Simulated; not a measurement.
# GdGe2Rh2, HSE06: a self-consistent calculation at fixed positions

Program: an electronic-structure code (development build), plane waves with its own PAW datasets. The cell is a known structure type with other elements put in, at an estimated volume. It was generated, and needn't be a real material.

## Input

Lengths are in Å, energies in eV and positions fractional. Keys for the starting density, mixing and convergence are left out.

```yaml
crystal:
  lattice:
    - [0.0, 4.185697, 0.0]
    - [4.185697, 0.0, 0.0]
    - [2.092848, 2.092848, -4.91767]
  atoms:
    - { symbol: Gd, position: [0.0, 0.0, 0.0], spin: -4.9 }
    - { symbol: Ge, position: [0.375, 0.375, 0.25] }
    - { symbol: Ge, position: [0.625, 0.625, 0.75] }
    - { symbol: Rh, position: [0.75, 0.25, 0.5], spin: 0.7 }
    - { symbol: Rh, position: [0.25, 0.75, 0.5], spin: 0.7 }
  symmetry: { detect: false, time_reversal: true }
kpoints:
  mp_grid: { grid: [3, 3, 2], shift: [0, 0, 0] }
magnetization:
  spin_polarized: true
scf:
  occupations: { method: fermi_dirac }
hamiltonian:
  pseudopotentials: { kind: paw }
  xc: hse06
basis:
  ecutwfc: 420
```

## Result

The hybrid ran on the mesh above. Its free energy and density were then corrected to a 5×5×4 mesh, by adding the change that a PBE run showed between the two meshes.

- Free energy: -30741.2773 eV per cell, -6148.2555 eV per atom (its zero depends on the PAW datasets)
- Valence electrons: 80
- k-points at the start of the run: 10
- Spin: collinear
- Total spin moment of the cell: about -7.3 μB

Electrons near each atom are the smooth valence density's integral over a sphere (radii in Å: Gd 1.40, Ge 1.40, Rh 1.40). The spheres may overlap, only waves up to 11 Å⁻¹ are summed, and the values aren't ionic charges. The spin moments are the program's own, from other spheres that don't overlap.

| Atom | Electrons | Spin moment, μB |
|---|---|---|
| Gd 1 | 15.63 | -7.10 |
| Ge 2 | 13.48 | 0.01 |
| Ge 3 | 13.48 | 0.01 |
| Rh 4 | 16.62 | -0.10 |
| Rh 5 | 16.62 | -0.10 |

Long-wave Fourier components of the smooth valence density, as its integral over the cell times exp(-iG·r), in electrons:

| h k l | d, Å | Re | Im |
|---|---|---|---|
| 0 0 1 | 4.918 | -14.2 | 0.00 |
| 0 1 0 | 3.851 | -3.04 | 0.00 |
| 1 0 0 | 3.851 | -3.04 | 0.00 |
| 0 1 1 | 3.851 | -3.04 | 0.00 |
| 1 0 1 | 3.851 | -3.04 | 0.00 |
| 1 -1 0 | 2.960 | 8.08 | 0.00 |
| 1 1 1 | 2.960 | 8.09 | 0.00 |
| 0 1 -1 | 2.581 | 21.4 | 0.00 |
| 1 0 -1 | 2.581 | 21.4 | 0.00 |
| 0 1 2 | 2.581 | 21.4 | 0.00 |
| 1 0 2 | 2.581 | 21.4 | 0.00 |
| 1 1 0 | 2.536 | 27.0 | 0.00 |
| 1 -1 1 | 2.536 | 27.0 | 0.00 |
| 1 -1 -1 | 2.536 | 27.0 | 0.00 |

This state isn't known to be the ground state.
